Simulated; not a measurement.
# Li7Cl8, r2SCAN: a self-consistent calculation at fixed positions

Program: an electronic-structure code (development build), plane waves with its own PAW datasets. The cell is a crystal's, with a point defect. It was generated, and needn't be a real material.

## Input

Lengths are in Å, energies in eV and positions fractional. Keys for the starting density, mixing and convergence are left out.

```yaml
crystal:
  lattice:
    - [0.0, 5.10058332, 5.10058332]
    - [5.10058332, 0.0, 5.10058332]
    - [5.10058332, 5.10058332, 0.0]
  atoms:
    - { symbol: Li, position: [0.0, 0.0, 0.5] }
    - { symbol: Li, position: [0.0, 0.5, 0.0] }
    - { symbol: Li, position: [0.0, 0.5, 0.5] }
    - { symbol: Li, position: [0.5, 0.0, 0.0] }
    - { symbol: Li, position: [0.5, 0.0, 0.5] }
    - { symbol: Li, position: [0.5, 0.5, 0.0] }
    - { symbol: Li, position: [0.5, 0.5, 0.5] }
    - { symbol: Cl, position: [0.25, 0.25, 0.25] }
    - { symbol: Cl, position: [0.25, 0.25, 0.75], spin: 0.1667 }
    - { symbol: Cl, position: [0.25, 0.75, 0.25], spin: 0.1667 }
    - { symbol: Cl, position: [0.25, 0.75, 0.75], spin: 0.1667 }
    - { symbol: Cl, position: [0.75, 0.25, 0.25], spin: 0.1667 }
    - { symbol: Cl, position: [0.75, 0.25, 0.75], spin: 0.1667 }
    - { symbol: Cl, position: [0.75, 0.75, 0.25], spin: 0.1667 }
    - { symbol: Cl, position: [0.75, 0.75, 0.75] }
kpoints:
  mp_grid: { grid: [3, 3, 3], shift: [0.0, 0.0, 0.0] }
magnetization:
  spin_polarized: true
scf:
  occupations: { method: fermi_dirac, width: 0.0182 }
hamiltonian:
  pseudopotentials: { kind: paw }
  xc: r2scan
basis:
  ecutwfc: 500
```

## Result

- Free energy: -10131.9512 eV per cell, -675.4634 eV per atom (its zero depends on the PAW datasets)
- Energy extrapolated to zero smearing: -10131.9436 eV per cell
- Valence electrons: 77
- k-points at the start of the run: 4
- Spin: collinear
- Total spin moment of the cell: about 1.0 μB

Electrons near each atom are the smooth valence density's integral over a sphere (radii in Å: Li 1.40, Cl 1.28). The spheres may overlap, only waves up to 11 Å⁻¹ are summed, and the values aren't ionic charges. The spin moments are the program's own, from other spheres that don't overlap.

| Atom | Electrons | Spin moment, μB |
|---|---|---|
| Li 1 | 2.66 | 0.00 |
| Li 2 | 2.66 | 0.00 |
| Li 3 | 2.66 | 0.00 |
| Li 4 | 2.66 | 0.00 |
| Li 5 | 2.66 | 0.00 |
| Li 6 | 2.66 | 0.00 |
| Li 7 | 2.69 | 0.00 |
| Cl 8 | 6.28 | 0.04 |
| Cl 9 | 6.22 | 0.13 |
| Cl 10 | 6.22 | 0.13 |
| Cl 11 | 6.22 | 0.13 |
| Cl 12 | 6.22 | 0.13 |
| Cl 13 | 6.22 | 0.13 |
| Cl 14 | 6.22 | 0.13 |
| Cl 15 | 6.28 | 0.04 |

Long-wave Fourier components of the smooth valence density, as its integral over the cell times exp(-iG·r), in electrons:

| h k l | d, Å | Re | Im |
|---|---|---|---|
| 0 0 1 | 5.890 | -2.42 | 0.00 |
| 0 1 0 | 5.890 | -2.42 | 0.00 |
| 1 0 0 | 5.890 | -2.42 | 0.00 |
| 1 1 1 | 5.890 | -2.42 | 0.00 |
| 0 1 1 | 5.101 | -2.27 | 0.00 |
| 1 0 1 | 5.101 | -2.27 | 0.00 |
| 1 1 0 | 5.101 | -2.27 | 0.00 |
| 0 1 -1 | 3.607 | -1.92 | 0.00 |
| 1 0 -1 | 3.607 | -1.92 | 0.00 |
| 1 1 2 | 3.607 | -1.92 | 0.00 |
| 1 2 1 | 3.607 | -1.92 | 0.00 |
| 1 -1 0 | 3.607 | -1.92 | 0.00 |
| 2 1 1 | 3.607 | -1.92 | 0.00 |
| 0 1 2 | 3.076 | -1.81 | 0.00 |

This state isn't known to be the ground state.
